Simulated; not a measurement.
# SbBr, revPBE0: a self-consistent calculation at fixed positions

Program: an electronic-structure code (development build), plane waves with its own PAW datasets. The cell is a known structure type with other elements put in, then strained and with its atoms displaced. It was generated, and needn't be a real material.

## Input

Lengths are in Å, energies in eV and positions fractional. Keys for the starting density, mixing and convergence are left out.

```yaml
crystal:
  lattice:
    - [3.988584, 0.00077, 0.010186]
    - [0.00077, 4.039311, -0.008742]
    - [0.010186, -0.008742, 4.047072]
  atoms:
    - { symbol: Sb, position: [0.996175, 0.000432, 0.066736] }
    - { symbol: Br, position: [0.492749, 0.436422, 0.526225] }
kpoints:
  mp_grid: { grid: [3, 3, 3], shift: [0, 0, 0] }
magnetization:
  spin_polarized: false
scf:
  occupations: { method: fermi_dirac }
hamiltonian:
  pseudopotentials: { kind: paw }
  xc: revpbe0
basis:
  ecutwfc: 420
```

## Result

The hybrid ran on the mesh above. Its free energy and density were then corrected to a 5×5×5 mesh, by adding the change that a revPBE run showed between the two meshes.

- Free energy: -9279.5450 eV per cell, -4639.7725 eV per atom (its zero depends on the PAW datasets)
- Valence electrons: 22
- k-points at the start of the run: 14
- Spin: not polarised

Electrons near each atom are the smooth valence density's integral over a sphere (radii in Å: Sb 1.40, Br 1.40). The spheres may overlap, only waves up to 11 Å⁻¹ are summed, and the values aren't ionic charges.

| Atom | Electrons |
|---|---|
| Sb 1 | 12.63 |
| Br 2 | 5.94 |

Long-wave Fourier components of the smooth valence density, as its integral over the cell times exp(-iG·r), in electrons:

| h k l | d, Å | Re | Im |
|---|---|---|---|
| 0 0 1 | 4.047 | 5.56 | -3.66 |
| 0 1 0 | 4.039 | 6.71 | -1.70 |
| 1 0 0 | 3.989 | 6.36 | 0.06 |
| 0 1 -1 | 2.865 | 9.83 | 4.76 |
| 0 1 1 | 2.853 | 10.2 | -2.84 |
| 1 0 1 | 2.848 | 10.2 | -3.53 |
| 1 1 0 | 2.839 | 10.6 | 1.27 |
| 1 -1 0 | 2.837 | 10.7 | -0.65 |
| 1 0 -1 | 2.834 | 9.99 | 4.10 |
| 1 -1 1 | 2.331 | 5.17 | -1.94 |
| 1 1 1 | 2.325 | 5.06 | -3.10 |
| 1 1 -1 | 2.323 | 5.10 | 2.14 |
| 1 -1 -1 | 2.316 | 4.88 | 3.27 |
| 0 0 2 | 2.023 | 4.80 | -4.73 |

This state isn't known to be the ground state.
